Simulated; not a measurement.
# Ge2Fe2O6, r2SCAN: a self-consistent calculation at fixed positions

Program: an electronic-structure code (development build), plane waves with its own PAW datasets. The cell is a known structure type with other elements put in, at an estimated volume. It was generated, and needn't be a real material.

## Input

Lengths are in Å, energies in eV and positions fractional. Keys for the starting density, mixing and convergence are left out.

```yaml
crystal:
  lattice:
    - [3.49819625, 0.0, 0.0]
    - [0.0, 6.99639251, 0.0]
    - [0.0, 0.0, 4.3009333]
  atoms:
    - { symbol: Ge, position: [0.0, 0.0, 0.0] }
    - { symbol: Ge, position: [0.0, 0.5, 0.0] }
    - { symbol: Fe, position: [0.5, 0.25, 0.5668] }
    - { symbol: Fe, position: [0.5, 0.75, 0.5668] }
    - { symbol: O, position: [0.5, 0.25, 0.2102] }
    - { symbol: O, position: [0.5, 0.75, 0.2102] }
    - { symbol: O, position: [0.5, 0.0, 0.6889] }
    - { symbol: O, position: [0.5, 0.5, 0.6889] }
    - { symbol: O, position: [0.0, 0.25, 0.6889] }
    - { symbol: O, position: [0.0, 0.75, 0.6889] }
kpoints:
  mp_grid: { grid: [5, 3, 4], shift: [0.0, 0.5, 0.0] }
magnetization:
  spin_polarized: true
scf:
  occupations: { method: gaussian, width: 0.1663 }
hamiltonian:
  pseudopotentials: { kind: paw }
  xc: r2scan
basis:
  ecutwfc: 500
```

## Result

- Free energy: -20982.6813 eV per cell, -2098.2681 eV per atom (its zero depends on the PAW datasets)
- Energy extrapolated to zero smearing: -20982.6667 eV per cell
- Valence electrons: 96
- k-points at the start of the run: 31 (the crystal's symmetry wasn't imposed)
- Spin: collinear
- Total spin moment of the cell: about 0.0 μB

Electrons near each atom are the smooth valence density's integral over a sphere (radii in Å: Ge 1.40, Fe 1.40, O 0.95). The spheres may overlap, only waves up to 11 Å⁻¹ are summed, and the values aren't ionic charges. The spin moments are the program's own, from other spheres that don't overlap.

| Atom | Electrons | Spin moment, μB |
|---|---|---|
| Ge 1 | 12.69 | 0.00 |
| Ge 2 | 12.69 | 0.00 |
| Fe 3 | 18.40 | -1.25 |
| Fe 4 | 18.40 | 1.25 |
| O 5 | 5.86 | -0.28 |
| O 6 | 5.86 | 0.28 |
| O 7 | 5.81 | 0.00 |
| O 8 | 5.81 | 0.00 |
| O 9 | 5.81 | 0.00 |
| O 10 | 5.81 | 0.00 |

Long-wave Fourier components of the smooth valence density, as the integral over the cell of the density times exp(-iG·r), in electrons:

| h k l | d, Å | Re | Im |
|---|---|---|---|
| 0 0 1 | 4.301 | -6.95 | 19.8 |
| 0 2 0 | 3.498 | -13.1 | 0.00 |
| 1 0 0 | 3.498 | -13.1 | 0.00 |
| 0 2 1 | 2.714 | 35.5 | -0.67 |
| 0 2 -1 | 2.714 | 35.5 | 0.67 |
| 1 0 1 | 2.714 | 35.5 | -0.67 |
| 1 0 -1 | 2.714 | 35.5 | 0.67 |
| 1 2 0 | 2.474 | 29.1 | 0.00 |
| 1 -2 0 | 2.474 | 29.1 | 0.00 |
| 0 0 2 | 2.151 | 11.9 | -26.1 |
| 1 2 1 | 2.144 | 5.69 | -11.7 |
| 1 2 -1 | 2.144 | 5.69 | 11.7 |
| 1 -2 1 | 2.144 | 5.69 | -11.7 |
| 1 -2 -1 | 2.144 | 5.69 | 11.7 |

This state isn't known to be the ground state.
